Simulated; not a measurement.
# Sb3Ti2Cu, PBE: a self-consistent calculation at fixed positions

Program: an electronic-structure code (development build), plane waves with its own PAW datasets. The cell is strained, with displaced atoms. It was generated, and needn't be a real material.

## Input

Lengths are in Å, energies in eV and positions fractional. Keys for the starting density, mixing and convergence are left out.

```yaml
crystal:
  lattice:
    - [3.889655, 0.036653, -0.026924]
    - [0.036653, 3.915909, -0.01628]
    - [-0.059316, -0.035867, 8.956939]
  atoms:
    - { symbol: Sb, position: [0.997742, 0.493795, 0.39056] }
    - { symbol: Sb, position: [0.538378, 0.982652, 0.612486] }
    - { symbol: Ti, position: [0.992598, 0.53628, 0.736406] }
    - { symbol: Ti, position: [0.463964, 0.933994, 0.265658] }
    - { symbol: Sb, position: [0.496823, 0.500502, 0.010619] }
    - { symbol: Cu, position: [0.990094, 0.940609, 0.994481] }
kpoints:
  mp_grid: { grid: [5, 5, 2], shift: [0.5, 0.0, 0.5] }
magnetization:
  spin_polarized: false
scf:
  occupations: { method: fermi_dirac }
  lower_state_search: "off"
hamiltonian:
  pseudopotentials: { kind: paw }
  xc: pbe
basis:
  ecutwfc: 420
```

## Result

- Free energy: -31078.8106 eV per cell, -5179.8018 eV per atom (its zero depends on the PAW datasets)
- Energy extrapolated to zero smearing: -31078.7162 eV per cell
- Valence electrons: 88
- k-points at the start of the run: 25
- Spin: not polarised

Electrons near each atom are the smooth valence density's integral over a sphere (radii in Å: Sb 1.40, Ti 1.40, Cu 1.40). The spheres may overlap, only waves up to 11 Å⁻¹ are summed, and the values aren't ionic charges.

| Atom | Electrons |
|---|---|
| Sb 1 | 13.10 |
| Sb 2 | 13.12 |
| Ti 3 | 10.63 |
| Ti 4 | 10.65 |
| Sb 5 | 13.16 |
| Cu 6 | 18.45 |

Long-wave Fourier components of the smooth valence density, as its integral over the cell times exp(-iG·r), in electrons:

| h k l | d, Å | Re | Im |
|---|---|---|---|
| 0 0 1 | 8.956 | 8.80 | -0.07 |
| 0 0 2 | 4.478 | 13.8 | -0.21 |
| 0 1 0 | 3.915 | 3.69 | 12.2 |
| 1 0 0 | 3.889 | 5.84 | 1.96 |
| 0 1 -1 | 3.598 | 4.24 | 5.97 |
| 1 0 -1 | 3.585 | 8.97 | -5.55 |
| 0 1 1 | 3.577 | 4.85 | 3.48 |
| 1 0 1 | 3.550 | 1.47 | 3.46 |
| 0 0 3 | 2.985 | 35.9 | -0.57 |
| 0 1 -2 | 2.959 | 4.23 | 13.5 |
| 1 0 -2 | 2.956 | 3.60 | -14.3 |
| 0 1 2 | 2.936 | 5.51 | -11.6 |
| 1 0 2 | 2.917 | 8.15 | 18.6 |
| 1 1 0 | 2.785 | -7.60 | 3.87 |

This state isn't known to be the ground state.
